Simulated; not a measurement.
# NBSr3, a composed functional: a self-consistent calculation at fixed positions

Program: an electronic-structure code (development build), plane waves with its own PAW datasets. The cell is a known structure type with other elements put in, then strained and with its atoms displaced. It was generated, and needn't be a real material.

## Input

Lengths are in Å, energies in eV and positions fractional. Keys for the starting density, mixing and convergence are left out.

```yaml
crystal:
  lattice:
    - [4.98535, 0.104495, -0.108991]
    - [0.104495, 4.965244, -0.066648]
    - [-0.108991, -0.066648, 5.024234]
  atoms:
    - { symbol: "N", position: [0.986869, 0.986369, 0.000206] }
    - { symbol: B, position: [0.457966, 0.508602, 0.50063] }
    - { symbol: Sr, position: [0.991823, 0.505081, 0.483864] }
    - { symbol: Sr, position: [0.453785, 0.994086, 0.447134] }
    - { symbol: Sr, position: [0.500775, 0.514377, 0.942337] }
kpoints:
  mp_grid: { grid: [4, 4, 4], shift: [0.0, 0.0, 0.5] }
magnetization:
  spin_polarized: false
scf:
  occupations: { method: fermi_dirac }
  lower_state_search: "off"
hamiltonian:
  pseudopotentials: { kind: paw }
  xc: { exchange: r2scan, correlation: pbe }
basis:
  ecutwfc: 500
```

## Result

- Free energy: -11199.7806 eV per cell, -2239.9561 eV per atom (its zero depends on the PAW datasets)
- Energy extrapolated to zero smearing: -11199.7397 eV per cell
- Valence electrons: 38
- k-points at the start of the run: 32
- Spin: not polarised

Electrons near each atom are the smooth valence density's integral over a sphere (radii in Å: N 1.02, B 1.15, Sr 1.40). The spheres may overlap, only waves up to 11 Å⁻¹ are summed, and the values aren't ionic charges.

| Atom | Electrons |
|---|---|
| N 1 | 4.35 |
| B 2 | 2.94 |
| Sr 3 | 8.22 |
| Sr 4 | 8.20 |
| Sr 5 | 8.26 |

Long-wave Fourier components of the smooth valence density, as its integral over the cell times exp(-iG·r), in electrons:

| h k l | d, Å | Re | Im |
|---|---|---|---|
| 0 0 1 | 5.019 | -5.13 | -0.52 |
| 1 0 0 | 4.979 | -4.71 | -1.94 |
| 0 1 0 | 4.961 | -5.02 | 1.68 |
| 1 0 -1 | 3.613 | 0.85 | 2.94 |
| 1 1 0 | 3.589 | 0.74 | -1.34 |
| 0 1 -1 | 3.574 | 1.30 | 3.55 |
| 0 1 1 | 3.485 | 1.07 | -2.81 |
| 1 0 1 | 3.462 | -0.12 | 1.28 |
| 1 -1 0 | 3.444 | 0.60 | -0.75 |
| 1 1 -1 | 2.990 | 15.3 | -2.19 |
| 1 -1 -1 | 2.856 | 14.9 | -2.06 |
| 1 1 1 | 2.854 | 13.8 | 4.62 |
| 1 -1 1 | 2.824 | 13.6 | 4.62 |
| 0 0 2 | 2.510 | 13.0 | 5.23 |

This state isn't known to be the ground state.
